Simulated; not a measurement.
# KF3Co, a composed functional: a self-consistent calculation at fixed positions

Program: an electronic-structure code (development build), plane waves with its own PAW datasets. The cell matches entry 2310428 of the Crystallography Open Database, at 0.996 times its volume per atom.

## Input

Lengths are in Å, energies in eV and positions fractional. Keys for the starting density, mixing and convergence are left out.

```yaml
crystal:
  lattice:
    - [4.065878, 0.0, 0.0]
    - [0.0, 4.065878, 0.0]
    - [0.0, 0.0, 4.065878]
  atoms:
    - { symbol: K, position: [0.0, 0.0, 0.0] }
    - { symbol: F, position: [0.0, 0.5, 0.5] }
    - { symbol: F, position: [0.5, 0.0, 0.5] }
    - { symbol: F, position: [0.5, 0.5, 0.0] }
    - { symbol: Co, position: [0.5, 0.5, 0.5] }
kpoints:
  mp_grid: { grid: [5, 5, 5], shift: [0.0, 0.0, 0.0] }
magnetization:
  spin_polarized: false
scf:
  occupations: { method: fermi_dirac, width: 0.1016 }
  lower_state_search: "off"
hamiltonian:
  pseudopotentials: { kind: paw }
  xc: { exchange: { rpbe: 0.69, b88: 0.31 }, correlation: vwn5 }
basis:
  ecutwfc: 420
```

## Result

- Free energy: -9185.5406 eV per cell, -1837.1081 eV per atom (its zero depends on the PAW datasets)
- Energy extrapolated to zero smearing: -9185.4980 eV per cell
- Valence electrons: 47
- k-points at the start of the run: 10
- Spin: not polarised

Electrons near each atom are the smooth valence density's integral over a sphere (radii in Å: K 1.40, F 0.96, Co 1.39). The spheres may overlap, only waves up to 11 Å⁻¹ are summed, and the values aren't ionic charges.

| Atom | Electrons |
|---|---|
| K 1 | 7.86 |
| F 2 | 6.74 |
| F 3 | 6.74 |
| F 4 | 6.74 |
| Co 5 | 16.58 |

Long-wave Fourier components of the smooth valence density, as its integral over the cell times exp(-iG·r), in electrons:

| h k l | d, Å | Re | Im |
|---|---|---|---|
| 0 0 1 | 4.066 | -13.9 | 0.00 |
| 0 1 0 | 4.066 | -13.9 | 0.00 |
| 1 0 0 | 4.066 | -13.9 | 0.00 |
| 0 1 1 | 2.875 | 11.7 | 0.00 |
| 0 1 -1 | 2.875 | 11.7 | 0.00 |
| 1 0 1 | 2.875 | 11.7 | 0.00 |
| 1 0 -1 | 2.875 | 11.7 | 0.00 |
| 1 1 0 | 2.875 | 11.7 | 0.00 |
| 1 -1 0 | 2.875 | 11.7 | 0.00 |
| 1 1 1 | 2.347 | 6.99 | 0.00 |
| 1 1 -1 | 2.347 | 6.99 | 0.00 |
| 1 -1 1 | 2.347 | 6.99 | 0.00 |
| 1 -1 -1 | 2.347 | 6.99 | 0.00 |
| 0 0 2 | 2.033 | 25.1 | 0.00 |

This state isn't known to be the ground state.
